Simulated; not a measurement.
# B4Te6, PBE: a self-consistent calculation at fixed positions

Program: an electronic-structure code (development build), plane waves with its own PAW datasets. The cell is a known structure type with other elements put in, then strained and with its atoms displaced. It was generated, and needn't be a real material.

## Input

Lengths are in Å, energies in eV and positions fractional. Keys for the starting density, mixing and convergence are left out.

```yaml
crystal:
  lattice:
    - [-0.068764, 5.893286, -0.0156]
    - [2.916209, -2.99497, 5.382509]
    - [4.887595, -0.043049, -5.464056]
  atoms:
    - { symbol: B, position: [0.440685, 0.161937, 0.11169] }
    - { symbol: B, position: [0.719492, 0.142388, 0.607813] }
    - { symbol: B, position: [0.810941, 0.979108, 0.99993] }
    - { symbol: B, position: [0.146478, 0.006146, 0.495933] }
    - { symbol: Te, position: [0.109477, 0.429683, 0.473995] }
    - { symbol: Te, position: [0.342295, 0.438573, 0.964629] }
    - { symbol: Te, position: [0.529051, 0.788715, 0.304645] }
    - { symbol: Te, position: [0.274161, 0.783922, 0.806666] }
    - { symbol: Te, position: [0.915098, 0.561997, 0.072433] }
    - { symbol: Te, position: [0.623952, 0.543856, 0.566953] }
kpoints:
  mp_grid: { grid: [4, 3, 3], shift: [0.5, 0.5, 0.0] }
magnetization:
  spin_polarized: false
scf:
  occupations: { method: fermi_dirac }
  lower_state_search: "off"
hamiltonian:
  pseudopotentials: { kind: paw }
  xc: pbe
basis:
  ecutwfc: 420
```

## Result

- Free energy: -42485.3857 eV per cell, -4248.5386 eV per atom (its zero depends on the PAW datasets)
- Energy extrapolated to zero smearing: -42485.2733 eV per cell
- Valence electrons: 108
- k-points at the start of the run: 18
- Spin: not polarised

Electrons near each atom are the smooth valence density's integral over a sphere (radii in Å: B 1.15, Te 1.40). The spheres may overlap, only waves up to 11 Å⁻¹ are summed, and the values aren't ionic charges.

| Atom | Electrons |
|---|---|
| B 1 | 2.06 |
| B 2 | 2.08 |
| B 3 | 1.93 |
| B 4 | 1.91 |
| Te 5 | 14.08 |
| Te 6 | 14.04 |
| Te 7 | 14.06 |
| Te 8 | 14.06 |
| Te 9 | 13.94 |
| Te 10 | 13.97 |

Long-wave Fourier components of the smooth valence density, as its integral over the cell times exp(-iG·r), in electrons:

| h k l | d, Å | Re | Im |
|---|---|---|---|
| 0 0 1 | 6.889 | -0.21 | 0.20 |
| 0 1 0 | 5.730 | -36.5 | 20.5 |
| 0 1 -1 | 5.407 | -0.59 | 3.28 |
| 1 -1 0 | 5.285 | -5.01 | 13.8 |
| 1 0 0 | 5.196 | -10.2 | -12.1 |
| 1 0 -1 | 4.538 | -8.45 | -7.56 |
| 1 -1 1 | 4.513 | 4.01 | -11.8 |
| 1 -1 -1 | 3.933 | -12.4 | -9.30 |
| 1 0 1 | 3.844 | 14.2 | -8.28 |
| 0 1 1 | 3.811 | 0.81 | 1.26 |
| 0 1 -2 | 3.534 | -23.7 | -29.0 |
| 0 0 2 | 3.444 | 20.0 | 2.37 |
| 1 -2 1 | 3.307 | -5.05 | -1.80 |
| 1 1 -1 | 3.272 | 4.89 | -4.48 |

This state isn't known to be the ground state.
